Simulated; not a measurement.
# Ge2Ag2Ba, r2SCAN: a self-consistent calculation at fixed positions

Program: an electronic-structure code (development build), plane waves with its own PAW datasets. The cell is strained, with displaced atoms. It was generated, and needn't be a real material.

## Input

Lengths are in Å, energies in eV and positions fractional. Keys for the starting density, mixing and convergence are left out.

```yaml
crystal:
  lattice:
    - [-1.7e-05, 4.531815, -0.000234]
    - [4.531717, -1.7e-05, -7.2e-05]
    - [2.265933, 2.266172, -5.288799]
  atoms:
    - { symbol: Ge, position: [0.360023, 0.411499, 0.21989] }
    - { symbol: Ge, position: [0.640247, 0.587007, 0.748632] }
    - { symbol: Ag, position: [0.763554, 0.245435, 0.522561] }
    - { symbol: Ag, position: [0.302567, 0.791054, 0.465703] }
    - { symbol: Ba, position: [0.998373, 0.062998, 0.971769] }
kpoints:
  mp_grid: { grid: [4, 4, 4], shift: [0.0, 0.0, 0.5] }
magnetization:
  spin_polarized: false
scf:
  occupations: { method: fermi_dirac, width: 0.0194 }
  lower_state_search: "off"
hamiltonian:
  pseudopotentials: { kind: paw }
  xc: r2scan
basis:
  ecutwfc: 500
```

## Result

- Free energy: -29779.2129 eV per cell, -5955.8426 eV per atom (its zero depends on the PAW datasets)
- Energy extrapolated to zero smearing: -29779.2111 eV per cell
- Valence electrons: 76
- k-points at the start of the run: 32
- Spin: not polarised

Electrons near each atom are the smooth valence density's integral over a sphere (radii in Å: Ge 1.40, Ag 1.40, Ba 1.40). The spheres may overlap, only waves up to 11 Å⁻¹ are summed, and the values aren't ionic charges.

| Atom | Electrons |
|---|---|
| Ge 1 | 13.02 |
| Ge 2 | 13.14 |
| Ag 3 | 18.24 |
| Ag 4 | 18.18 |
| Ba 5 | 7.44 |

Long-wave Fourier components of the smooth valence density, as the integral over the cell of the density times exp(-iG·r), in electrons:

| h k l | d, Å | Re | Im |
|---|---|---|---|
| 0 0 1 | 5.289 | -23.5 | 0.22 |
| 1 0 1 | 4.166 | -14.9 | -0.51 |
| 0 1 1 | 4.166 | -7.10 | -2.68 |
| 0 1 0 | 4.165 | -9.96 | -2.69 |
| 1 0 0 | 4.165 | -12.6 | 0.84 |
| 1 -1 0 | 3.204 | -3.84 | 3.84 |
| 1 1 1 | 3.204 | -1.61 | 8.72 |
| 1 0 2 | 2.783 | 17.1 | 2.04 |
| 0 1 2 | 2.783 | 11.3 | 2.86 |
| 0 1 -1 | 2.783 | 3.17 | -1.21 |
| 1 0 -1 | 2.783 | 22.9 | -3.51 |
| 1 1 2 | 2.741 | 26.3 | -5.72 |
| 1 -1 1 | 2.741 | 32.9 | 0.93 |
| 1 -1 -1 | 2.741 | 21.5 | -1.92 |

This state isn't known to be the ground state.
